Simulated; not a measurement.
# Li4Fe2Cl8, a composed functional: a self-consistent calculation at fixed positions

Program: an electronic-structure code (development build), plane waves with its own PAW datasets. The cell is a known structure type with other elements put in, at an estimated volume. It was generated, and needn't be a real material.

## Input

Lengths are in Å, energies in eV and positions fractional. Keys for the starting density, mixing and convergence are left out.

```yaml
crystal:
  lattice:
    - [-7.48595768, 0.0, 0.0]
    - [3.42538378, -3.78960738, 5.1132932]
    - [-3.42538378, 3.78960738, 5.1132932]
  atoms:
    - { symbol: Li, position: [0.75, 0.812, 0.812] }
    - { symbol: Li, position: [0.25, 0.188, 0.188] }
    - { symbol: Li, position: [0.0, 0.5, 0.5] }
    - { symbol: Li, position: [0.5, 0.5, 0.5] }
    - { symbol: Fe, position: [0.5, 0.0, 0.5] }
    - { symbol: Fe, position: [0.0, 0.5, 0.0] }
    - { symbol: Cl, position: [0.9982, 0.2613, 0.7533] }
    - { symbol: Cl, position: [0.5018, 0.7533, 0.2613] }
    - { symbol: Cl, position: [0.0018, 0.7387, 0.2467] }
    - { symbol: Cl, position: [0.4982, 0.2467, 0.7387] }
    - { symbol: Cl, position: [0.0023, 0.266, 0.25] }
    - { symbol: Cl, position: [0.4977, 0.25, 0.266] }
    - { symbol: Cl, position: [0.9977, 0.734, 0.75] }
    - { symbol: Cl, position: [0.5023, 0.75, 0.734] }
kpoints:
  mp_grid: { grid: [3, 3, 3], shift: [0.0, 0.0, 0.0] }
magnetization:
  spin_polarized: false
scf:
  occupations: { method: fermi_dirac }
  lower_state_search: "off"
hamiltonian:
  pseudopotentials: { kind: paw }
  xc: { exchange: { rpw86: 0.15, rpbe: 0.85 }, correlation: pbe }
basis:
  ecutwfc: 420
```

## Result

- Free energy: -18492.7495 eV per cell, -1320.9107 eV per atom (its zero depends on the PAW datasets)
- Energy extrapolated to zero smearing: -18492.5588 eV per cell
- Valence electrons: 100
- k-points at the start of the run: 10
- Spin: not polarised

Electrons near each atom are the smooth valence density's integral over a sphere (radii in Å: Li 1.40, Fe 1.40, Cl 1.28). The spheres may overlap, only waves up to 11 Å⁻¹ are summed, and the values aren't ionic charges.

| Atom | Electrons |
|---|---|
| Li 1 | 3.32 |
| Li 2 | 3.32 |
| Li 3 | 2.67 |
| Li 4 | 2.67 |
| Fe 5 | 15.06 |
| Fe 6 | 15.06 |
| Cl 7 | 6.22 |
| Cl 8 | 6.22 |
| Cl 9 | 6.22 |
| Cl 10 | 6.22 |
| Cl 11 | 6.27 |
| Cl 12 | 6.27 |
| Cl 13 | 6.27 |
| Cl 14 | 6.27 |

Long-wave Fourier components of the smooth valence density, as its integral over the cell times exp(-iG·r), in electrons:

| h k l | d, Å | Re | Im |
|---|---|---|---|
| 0 0 1 | 6.089 | -4.82 | 0.00 |
| 0 1 0 | 6.089 | -4.82 | 0.00 |
| 1 0 1 | 6.027 | 26.2 | 0.00 |
| 1 -1 0 | 6.027 | -26.2 | 0.00 |
| 0 1 1 | 5.113 | -25.9 | 0.00 |
| 0 1 -1 | 3.790 | -17.2 | 0.00 |
| 1 1 1 | 3.762 | -2.76 | 0.00 |
| 1 -1 -1 | 3.762 | 2.76 | 0.00 |
| 2 -1 1 | 3.730 | -25.0 | 0.00 |
| 1 0 2 | 3.614 | -3.05 | 0.00 |
| 1 -2 0 | 3.614 | 3.05 | 0.00 |
| 1 0 -1 | 3.310 | 29.4 | 0.00 |
| 1 1 0 | 3.310 | -29.4 | 0.00 |
| 2 0 1 | 3.280 | -6.76 | 0.00 |

This state isn't known to be the ground state.
